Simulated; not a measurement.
# Ba2Fe4S6, a composed functional: a self-consistent calculation at fixed positions

Program: an electronic-structure code (development build), plane waves with its own PAW datasets. The cell is strained, with displaced atoms. It was generated, and needn't be a real material.

## Input

Lengths are in Å, energies in eV and positions fractional. Keys for the starting density, mixing and convergence are left out.

```yaml
crystal:
  lattice:
    - [4.348633, 5.547506, 0.037137]
    - [4.310731, -5.517831, -0.205348]
    - [0.101231, -0.11425, -4.96579]
  atoms:
    - { symbol: Ba, position: [0.704337, 0.328702, 0.758332] }
    - { symbol: Ba, position: [0.29274, 0.686869, 0.240789] }
    - { symbol: Fe, position: [0.832083, 0.844023, 0.982595] }
    - { symbol: Fe, position: [0.17291, 0.159598, 0.496713] }
    - { symbol: Fe, position: [0.157939, 0.154, 0.010244] }
    - { symbol: Fe, position: [0.851644, 0.827861, 0.484094] }
    - { symbol: S, position: [0.57033, 0.834407, 0.774924] }
    - { symbol: S, position: [0.409587, 0.168735, 0.246888] }
    - { symbol: S, position: [0.831121, 0.586055, 0.234876] }
    - { symbol: S, position: [0.174887, 0.419315, 0.760164] }
    - { symbol: S, position: [0.094516, 0.870198, 0.742797] }
    - { symbol: S, position: [0.878082, 0.123034, 0.254588] }
kpoints:
  mp_grid: { grid: [3, 3, 4], shift: [0.5, 0.5, 0.0] }
magnetization:
  spin_polarized: false
scf:
  occupations: { method: fermi_dirac, width: 0.1004 }
  lower_state_search: "off"
hamiltonian:
  pseudopotentials: { kind: paw }
  xc: { exchange: r2scan, correlation: pbe }
basis:
  ecutwfc: 500
```

## Result

- Free energy: -35314.3458 eV per cell, -2942.8621 eV per atom (its zero depends on the PAW datasets)
- Energy extrapolated to zero smearing: -35314.2066 eV per cell
- Valence electrons: 120
- k-points at the start of the run: 19
- Spin: not polarised

Electrons near each atom are the smooth valence density's integral over a sphere (radii in Å: Ba 1.40, Fe 1.40, S 1.32). The spheres may overlap, only waves up to 11 Å⁻¹ are summed, and the values aren't ionic charges.

| Atom | Electrons |
|---|---|
| Ba 1 | 7.36 |
| Ba 2 | 7.37 |
| Fe 3 | 16.44 |
| Fe 4 | 16.23 |
| Fe 5 | 16.30 |
| Fe 6 | 16.29 |
| S 7 | 5.49 |
| S 8 | 5.66 |
| S 9 | 5.64 |
| S 10 | 5.52 |
| S 11 | 5.74 |
| S 12 | 5.52 |

Long-wave Fourier components of the smooth valence density, as its integral over the cell times exp(-iG·r), in electrons:

| h k l | d, Å | Re | Im |
|---|---|---|---|
| 1 0 0 | 6.842 | 30.7 | -0.76 |
| 0 1 0 | 6.788 | 28.3 | 1.30 |
| 1 -1 0 | 5.528 | 47.7 | -3.13 |
| 0 0 1 | 4.959 | 1.86 | -1.06 |
| 1 1 0 | 4.327 | -18.6 | 0.34 |
| 0 1 1 | 4.122 | 1.06 | -0.97 |
| 1 0 1 | 4.022 | -4.29 | 1.12 |
| 1 0 -1 | 4.008 | 2.23 | 2.53 |
| 0 1 -1 | 3.896 | 0.79 | 1.09 |
| 1 -1 -1 | 3.777 | 0.99 | 4.71 |
| 1 -1 1 | 3.611 | -1.67 | 3.34 |
| 2 0 0 | 3.421 | -27.7 | 1.61 |
| 2 -1 0 | 3.401 | 31.4 | -2.60 |
| 0 2 0 | 3.394 | -26.3 | -0.60 |

This state isn't known to be the ground state.
